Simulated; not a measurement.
# Sr8F15O, PBE: a self-consistent calculation at fixed positions

Program: an electronic-structure code (development build), plane waves with its own PAW datasets. The cell is a crystal's, with a point defect. It was generated, and needn't be a real material.

## Input

Lengths are in Å, energies in eV and positions fractional. Keys for the starting density, mixing and convergence are left out.

```yaml
crystal:
  lattice:
    - [0.0, 5.82725191, 5.82725191]
    - [5.82725191, 0.0, 5.82725191]
    - [5.82725191, 5.82725191, 0.0]
  atoms:
    - { symbol: Sr, position: [0.0, 0.0, 0.0] }
    - { symbol: Sr, position: [0.0, 0.0, 0.5] }
    - { symbol: Sr, position: [0.0, 0.5, 0.0] }
    - { symbol: Sr, position: [0.0, 0.5, 0.5] }
    - { symbol: Sr, position: [0.5, 0.0, 0.0] }
    - { symbol: Sr, position: [0.5, 0.0, 0.5] }
    - { symbol: Sr, position: [0.5, 0.5, 0.0] }
    - { symbol: Sr, position: [0.5, 0.5, 0.5] }
    - { symbol: F, position: [0.125, 0.125, 0.125] }
    - { symbol: F, position: [0.125, 0.125, 0.625] }
    - { symbol: F, position: [0.125, 0.625, 0.125] }
    - { symbol: F, position: [0.125, 0.625, 0.625] }
    - { symbol: F, position: [0.625, 0.125, 0.125] }
    - { symbol: F, position: [0.625, 0.125, 0.625] }
    - { symbol: F, position: [0.625, 0.625, 0.125] }
    - { symbol: F, position: [0.625, 0.625, 0.625] }
    - { symbol: F, position: [0.375, 0.375, 0.375] }
    - { symbol: F, position: [0.375, 0.375, 0.875] }
    - { symbol: F, position: [0.375, 0.875, 0.375] }
    - { symbol: F, position: [0.375, 0.875, 0.875] }
    - { symbol: F, position: [0.875, 0.375, 0.375] }
    - { symbol: F, position: [0.875, 0.375, 0.875] }
    - { symbol: F, position: [0.875, 0.875, 0.375] }
    - { symbol: O, position: [0.875, 0.875, 0.875], spin: 1.0 }
kpoints:
  mp_grid: { grid: [3, 3, 3], shift: [0.0, 0.0, 0.0] }
magnetization:
  spin_polarized: true
scf:
  occupations: { method: gaussian, width: 0.0598 }
hamiltonian:
  pseudopotentials: { kind: paw }
  xc: pbe
basis:
  ecutwfc: 420
```

## Result

- Free energy: -41092.5623 eV per cell, -1712.1901 eV per atom (its zero depends on the PAW datasets)
- Energy extrapolated to zero smearing: -41092.5623 eV per cell
- Valence electrons: 191
- k-points at the start of the run: 14 (the crystal's symmetry wasn't imposed)
- Spin: collinear
- Total spin moment of the cell: about 1.0 μB

Electrons near each atom are the smooth valence density's integral over a sphere (radii in Å: Sr 1.40, F 0.96, O 0.95). The spheres may overlap, only waves up to 11 Å⁻¹ are summed, and the values aren't ionic charges. The spin moments are the program's own, from other spheres that don't overlap.

| Atom | Electrons | Spin moment, μB |
|---|---|---|
| Sr 1 | 8.06 | 0.00 |
| Sr 2 | 8.06 | 0.00 |
| Sr 3 | 8.06 | 0.00 |
| Sr 4 | 8.05 | 0.00 |
| Sr 5 | 8.06 | 0.00 |
| Sr 6 | 8.05 | 0.00 |
| Sr 7 | 8.05 | 0.00 |
| Sr 8 | 8.05 | 0.00 |
| F 9 | 6.72 | 0.01 |
| F 10 | 6.72 | 0.00 |
| F 11 | 6.72 | 0.00 |
| F 12 | 6.72 | 0.02 |
| F 13 | 6.72 | 0.02 |
| F 14 | 6.72 | 0.00 |
| F 15 | 6.72 | 0.00 |
| F 16 | 6.72 | 0.00 |
| F 17 | 6.72 | 0.00 |
| F 18 | 6.72 | 0.00 |
| F 19 | 6.72 | 0.00 |
| F 20 | 6.72 | 0.00 |
| F 21 | 6.72 | 0.00 |
| F 22 | 6.72 | 0.00 |
| F 23 | 6.72 | 0.00 |
| O 24 | 5.43 | 0.85 |

Long-wave Fourier components of the smooth valence density, as its integral over the cell times exp(-iG·r), in electrons:

| h k l | d, Å | Re | Im |
|---|---|---|---|
| 0 0 1 | 6.729 | -0.72 | -0.73 |
| 0 1 0 | 6.729 | -0.72 | -0.73 |
| 1 0 0 | 6.729 | -0.72 | -0.73 |
| 1 1 1 | 6.729 | 0.72 | -0.73 |
| 0 1 1 | 5.827 | 0.00 | -0.97 |
| 1 0 1 | 5.827 | 0.00 | -1.09 |
| 1 1 0 | 5.827 | 0.00 | -1.09 |
| 0 1 -1 | 4.120 | -1.16 | 0.00 |
| 1 0 -1 | 4.120 | -1.03 | 0.00 |
| 1 1 2 | 4.120 | 1.03 | 0.00 |
| 1 2 1 | 4.120 | 1.03 | 0.00 |
| 1 -1 0 | 4.120 | -1.03 | 0.00 |
| 2 1 1 | 4.120 | 1.16 | 0.00 |
| 0 1 2 | 3.514 | 0.71 | -0.71 |

This state isn't known to be the ground state.
